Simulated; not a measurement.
# Au5LaSn8Li2, PBE: a self-consistent calculation at fixed positions

Program: an electronic-structure code (development build), plane waves with its own PAW datasets. The cell is a crystal's, with a point defect. It was generated, and needn't be a real material.

## Input

Lengths are in Å, energies in eV and positions fractional. Keys for the starting density, mixing and convergence are left out.

```yaml
crystal:
  lattice:
    - [4.572323, -0.024444, -0.042992]
    - [-2.307331, 3.929803, 0.039598]
    - [-0.197136, 0.09585, 20.635417]
  atoms:
    - { symbol: Au, position: [0.259501, 0.622359, 0.35631] }
    - { symbol: La, position: [0.678736, 0.384182, 0.844198] }
    - { symbol: Sn, position: [0.937126, 0.885534, 0.052625] }
    - { symbol: Sn, position: [0.9802, 0.878962, 0.520491] }
    - { symbol: Au, position: [0.958208, 0.928924, 0.184657] }
    - { symbol: Au, position: [0.931393, 0.913416, 0.658774] }
    - { symbol: Au, position: [0.332228, 0.641909, 0.473843] }
    - { symbol: Au, position: [0.670229, 0.367825, 0.99108] }
    - { symbol: Sn, position: [0.641409, 0.318219, 0.396299] }
    - { symbol: Sn, position: [0.30612, 0.638985, 0.91226] }
    - { symbol: Sn, position: [0.060575, 0.100595, 0.301875] }
    - { symbol: Sn, position: [0.030726, 0.072717, 0.790569] }
    - { symbol: Sn, position: [0.712224, 0.370618, 0.116905] }
    - { symbol: Sn, position: [0.440541, 0.792845, 0.616805] }
    - { symbol: Li, position: [0.337149, 0.675392, 0.207348] }
    - { symbol: Li, position: [0.671297, 0.296711, 0.695716] }
kpoints:
  mp_grid: { grid: [5, 5, 1], shift: [0.0, 0.5, 0.5] }
magnetization:
  spin_polarized: false
scf:
  occupations: { method: fermi_dirac }
  lower_state_search: "off"
hamiltonian:
  pseudopotentials: { kind: paw }
  xc: pbe
basis:
  ecutwfc: 420
```

## Result

- Free energy: -120594.5864 eV per cell, -7537.1616 eV per atom (its zero depends on the PAW datasets)
- Energy extrapolated to zero smearing: -120594.4661 eV per cell
- Valence electrons: 224
- k-points at the start of the run: 13
- Spin: not polarised

Electrons near each atom are the smooth valence density's integral over a sphere (radii in Å: Au 1.40, La 1.40, Sn 1.40, Li 1.40). The spheres may overlap, only waves up to 11 Å⁻¹ are summed, and the values aren't ionic charges.

| Atom | Electrons |
|---|---|
| Au 1 | 18.28 |
| La 2 | 8.59 |
| Sn 3 | 12.55 |
| Sn 4 | 12.28 |
| Au 5 | 18.05 |
| Au 6 | 18.23 |
| Au 7 | 18.08 |
| Au 8 | 18.05 |
| Sn 9 | 12.30 |
| Sn 10 | 12.30 |
| Sn 11 | 12.50 |
| Sn 12 | 12.50 |
| Sn 13 | 12.53 |
| Sn 14 | 12.67 |
| Li 15 | 2.78 |
| Li 16 | 2.85 |

Long-wave Fourier components of the smooth valence density, as its integral over the cell times exp(-iG·r), in electrons:

| h k l | d, Å | Re | Im |
|---|---|---|---|
| 0 0 1 | 20.632 | -9.10 | -12.9 |
| 0 0 2 | 10.316 | 16.1 | 2.99 |
| 0 0 3 | 6.877 | 10.4 | -8.71 |
| 0 0 4 | 5.158 | -18.4 | 6.39 |
| 0 0 5 | 4.126 | 8.29 | -2.02 |
| 1 -1 0 | 3.967 | 20.7 | -3.64 |
| 1 0 0 | 3.930 | 24.0 | 4.76 |
| 0 1 0 | 3.917 | 7.14 | 23.8 |
| 1 -1 -1 | 3.911 | 6.67 | -33.4 |
| 1 -1 1 | 3.880 | 0.41 | -27.1 |
| 1 0 -1 | 3.869 | 8.70 | 37.9 |
| 0 1 1 | 3.855 | -11.9 | -19.2 |
| 1 0 1 | 3.853 | -2.02 | 26.1 |
| 0 1 -1 | 3.842 | -3.68 | -37.3 |

This state isn't known to be the ground state.
